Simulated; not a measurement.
# Si2OK2Pb2B, B3LYP5: a self-consistent calculation at fixed positions

Program: an electronic-structure code (development build), plane waves with its own PAW datasets. The cell is a crystal's, with a point defect. It was generated, and needn't be a real material.

## Input

Lengths are in Å, energies in eV and positions fractional. Keys for the starting density, mixing and convergence are left out.

```yaml
crystal:
  lattice:
    - [2.805118, 4.873965, 0.069542]
    - [-2.799836, 4.870915, 0.117565]
    - [-0.06474, 0.145634, 7.71036]
  atoms:
    - { symbol: Si, position: [0.004101, 0.991169, 0.278611] }
    - { symbol: Si, position: [0.995041, 0.002576, 0.718239] }
    - { symbol: O, position: [0.995472, 0.003586, 0.500229] }
    - { symbol: K, position: [0.336721, 0.328395, 0.501517] }
    - { symbol: K, position: [0.664774, 0.667626, 0.50049] }
    - { symbol: Pb, position: [0.33557, 0.332182, 0.998359] }
    - { symbol: Pb, position: [0.666301, 0.668072, 0.000898] }
    - { symbol: B, position: [0.160917, 0.874533, 0.992927] }
kpoints:
  mp_grid: { grid: [2, 2, 1], shift: [0, 0, 0] }
magnetization:
  spin_polarized: false
scf:
  occupations: { method: fermi_dirac }
hamiltonian:
  pseudopotentials: { kind: paw }
  xc: b3lyp5
basis:
  ecutwfc: 420
```

## Result

The hybrid ran on the mesh above. Its free energy and density were then corrected to a 4×4×3 mesh, by adding the change that a BLYP run showed between the two meshes.

- Free energy: -28905.3774 eV per cell, -3613.1722 eV per atom (its zero depends on the PAW datasets)
- Valence electrons: 63
- k-points at the start of the run: 4
- Spin: not polarised

Electrons near each atom are the smooth valence density's integral over a sphere (radii in Å: Si 1.40, O 0.95, K 1.40, Pb 1.40, B 1.15). The spheres may overlap, only waves up to 11 Å⁻¹ are summed, and the values aren't ionic charges.

| Atom | Electrons |
|---|---|
| Si 1 | 3.67 |
| Si 2 | 3.82 |
| O 3 | 5.86 |
| K 4 | 7.84 |
| K 5 | 7.84 |
| Pb 6 | 11.93 |
| Pb 7 | 11.98 |
| B 8 | 2.39 |

Long-wave Fourier components of the smooth valence density, as its integral over the cell times exp(-iG·r), in electrons:

| h k l | d, Å | Re | Im |
|---|---|---|---|
| 0 0 1 | 7.705 | 5.02 | 0.26 |
| 1 1 0 | 4.870 | -5.01 | -0.32 |
| 1 0 0 | 4.861 | -6.22 | -1.54 |
| 0 1 0 | 4.854 | -5.23 | 1.45 |
| 1 1 1 | 4.189 | -7.53 | -0.36 |
| 0 1 1 | 4.171 | -7.71 | 1.58 |
| 1 0 1 | 4.119 | -8.04 | -1.78 |
| 1 0 -1 | 4.103 | -8.29 | -1.74 |
| 1 1 -1 | 4.048 | -7.20 | -0.41 |
| 0 1 -1 | 4.046 | -8.15 | 1.55 |
| 0 0 2 | 3.853 | 33.8 | 0.02 |
| 1 1 2 | 3.079 | -9.18 | -0.24 |
| 0 1 2 | 3.068 | -9.03 | 0.83 |
| 1 0 2 | 3.026 | -9.32 | -0.90 |

This state isn't known to be the ground state.
